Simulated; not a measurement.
# Li12Sn11, a composed functional: a self-consistent calculation at fixed positions

Program: an electronic-structure code (development build), plane waves with its own PAW datasets. The cell is a crystal's, with a point defect. It was generated, and needn't be a real material.

## Input

Lengths are in Å, energies in eV and positions fractional. Keys for the starting density, mixing and convergence are left out.

```yaml
crystal:
  lattice:
    - [10.114124, 0.028792, -0.116345]
    - [0.01771, 5.931111, 0.122479]
    - [-1.979922, 0.13891, 7.359016]
  atoms:
    - { symbol: Li, position: [0.133972, 0.25853, 0.30143] }
    - { symbol: Li, position: [0.110923, 0.76171, 0.319897] }
    - { symbol: Li, position: [0.65319, 0.746808, 0.34601] }
    - { symbol: Li, position: [0.625544, 0.214425, 0.348523] }
    - { symbol: Li, position: [0.378751, 0.755004, 0.656994] }
    - { symbol: Li, position: [0.353327, 0.231269, 0.655604] }
    - { symbol: Li, position: [0.8705, 0.251936, 0.694572] }
    - { symbol: Li, position: [0.866592, 0.760646, 0.670069] }
    - { symbol: Sn, position: [0.127389, 0.505179, 0.710467] }
    - { symbol: Sn, position: [0.126663, 0.938093, 0.655828] }
    - { symbol: Sn, position: [0.635593, 0.933576, 0.681174] }
    - { symbol: Sn, position: [0.626614, 0.502544, 0.671462] }
    - { symbol: Sn, position: [0.412647, 0.459171, 0.343243] }
    - { symbol: Sn, position: [0.391781, 0.017596, 0.369005] }
    - { symbol: Sn, position: [0.896806, 0.973378, 0.333423] }
    - { symbol: Sn, position: [0.89512, 0.467792, 0.352742] }
    - { symbol: Li, position: [0.266577, 0.292722, 0.038129] }
    - { symbol: Li, position: [0.269804, 0.728547, 0.001904] }
    - { symbol: Li, position: [0.739129, 0.764927, 0.998058] }
    - { symbol: Li, position: [0.752412, 0.212808, 0.027464] }
    - { symbol: Sn, position: [0.995205, 0.030117, 0.97921] }
    - { symbol: Sn, position: [0.964638, 0.455625, 0.991672] }
    - { symbol: Sn, position: [0.49603, 0.494393, 0.972766] }
kpoints:
  mp_grid: { grid: [2, 3, 3], shift: [0.0, 0.0, 0.5] }
magnetization:
  spin_polarized: false
scf:
  occupations: { method: fermi_dirac }
  lower_state_search: "off"
hamiltonian:
  pseudopotentials: { kind: paw }
  xc: { exchange: { rpw86: 0.63, slater: 0.37 }, correlation: pbe }
basis:
  ecutwfc: 420
```

## Result

- Free energy: -68231.9620 eV per cell, -2966.6070 eV per atom (its zero depends on the PAW datasets)
- Energy extrapolated to zero smearing: -68231.8209 eV per cell
- Valence electrons: 190
- k-points at the start of the run: 10
- Spin: not polarised

Electrons near each atom are the smooth valence density's integral over a sphere (radii in Å: Li 1.40, Sn 1.40). The spheres may overlap, only waves up to 11 Å⁻¹ are summed, and the values aren't ionic charges.

| Atom | Electrons |
|---|---|
| Li 1 | 2.79 |
| Li 2 | 2.81 |
| Li 3 | 2.72 |
| Li 4 | 2.80 |
| Li 5 | 2.88 |
| Li 6 | 2.74 |
| Li 7 | 2.96 |
| Li 8 | 2.91 |
| Sn 9 | 12.40 |
| Sn 10 | 12.41 |
| Sn 11 | 12.46 |
| Sn 12 | 12.44 |
| Sn 13 | 12.44 |
| Sn 14 | 12.42 |
| Sn 15 | 12.40 |
| Sn 16 | 12.32 |
| Li 17 | 2.82 |
| Li 18 | 2.70 |
| Li 19 | 2.82 |
| Li 20 | 2.81 |
| Sn 21 | 12.43 |
| Sn 22 | 12.46 |
| Sn 23 | 12.28 |

Long-wave Fourier components of the smooth valence density, as its integral over the cell times exp(-iG·r), in electrons:

| h k l | d, Å | Re | Im |
|---|---|---|---|
| 1 0 0 | 9.736 | 12.4 | 4.68 |
| 0 0 1 | 7.331 | -12.9 | 7.81 |
| 1 0 -1 | 6.811 | 14.1 | 2.25 |
| 0 1 0 | 5.928 | -12.2 | -0.57 |
| 1 0 1 | 5.216 | 13.7 | 1.71 |
| 1 1 0 | 5.100 | 10.3 | -2.55 |
| 1 -1 0 | 5.027 | 15.0 | 0.66 |
| 2 0 0 | 4.868 | 32.3 | 4.85 |
| 0 1 1 | 4.703 | -25.5 | -11.0 |
| 2 0 -1 | 4.683 | -39.4 | 8.82 |
| 1 -1 -1 | 4.530 | 12.6 | 13.7 |
| 0 1 -1 | 4.521 | -2.14 | -3.66 |
| 1 1 -1 | 4.415 | 9.00 | -4.24 |
| 1 1 1 | 3.991 | 13.8 | -0.64 |

This state isn't known to be the ground state.
